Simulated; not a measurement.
# NBa2H, a composed functional: a self-consistent calculation at fixed positions

Program: an electronic-structure code (development build), plane waves with its own PAW datasets. The cell matches entry 4030485 of the Crystallography Open Database, at 1.031 times its volume per atom.

## Input

Lengths are in Å, energies in eV and positions fractional. Keys for the starting density, mixing and convergence are left out.

```yaml
crystal:
  lattice:
    - [4.06691, 0.0, 0.0]
    - [-2.033455, 3.522049, 0.0]
    - [0.0, -2.348029, 6.900412]
  atoms:
    - { symbol: "N", position: [0.5, 0.0, 0.5] }
    - { symbol: Ba, position: [0.24004, 0.48008, 0.72012] }
    - { symbol: Ba, position: [0.75996, 0.51992, 0.27988] }
    - { symbol: H, position: [0.0, 0.0, 0.0] }
kpoints:
  mp_grid: { grid: [5, 5, 3], shift: [0.0, 0.0, 0.5] }
magnetization:
  spin_polarized: false
scf:
  occupations: { method: fermi_dirac }
  lower_state_search: "off"
hamiltonian:
  pseudopotentials: { kind: paw }
  xc: { exchange: { pbe: 0.12, rpw86: 0.88 }, correlation: lda }
basis:
  ecutwfc: 420
```

## Result

- Free energy: -12539.6422 eV per cell, -3134.9105 eV per atom (its zero depends on the PAW datasets)
- Energy extrapolated to zero smearing: -12539.6419 eV per cell
- Valence electrons: 26
- k-points at the start of the run: 24
- Spin: not polarised

Electrons near each atom are the smooth valence density's integral over a sphere (radii in Å: N 1.02, Ba 1.40, H 0.66). The spheres may overlap, only waves up to 11 Å⁻¹ are summed, and the values aren't ionic charges.

| Atom | Electrons |
|---|---|
| N 1 | 4.70 |
| Ba 2 | 7.42 |
| Ba 3 | 7.42 |
| H 4 | 0.65 |

Long-wave Fourier components of the smooth valence density, as its integral over the cell times exp(-iG·r), in electrons:

| h k l | d, Å | Re | Im |
|---|---|---|---|
| 0 0 1 | 6.900 | -6.90 | 0.00 |
| 1 0 0 | 3.472 | -2.58 | 0.00 |
| 1 -1 0 | 3.472 | -2.58 | 0.00 |
| 0 1 -1 | 3.472 | -2.58 | 0.00 |
| 0 0 2 | 3.450 | -3.11 | 0.00 |
| 1 0 -1 | 3.334 | -3.32 | 0.00 |
| 1 -1 1 | 3.334 | -3.32 | 0.00 |
| 0 1 0 | 3.334 | -3.32 | 0.00 |
| 0 1 -2 | 2.912 | 10.8 | 0.00 |
| 1 0 1 | 2.912 | 10.8 | 0.00 |
| 1 -1 -1 | 2.912 | 10.8 | 0.00 |
| 0 1 1 | 2.683 | -0.78 | 0.00 |
| 1 0 -2 | 2.683 | -0.78 | 0.00 |
| 1 -1 2 | 2.683 | -0.78 | 0.00 |

This state isn't known to be the ground state.
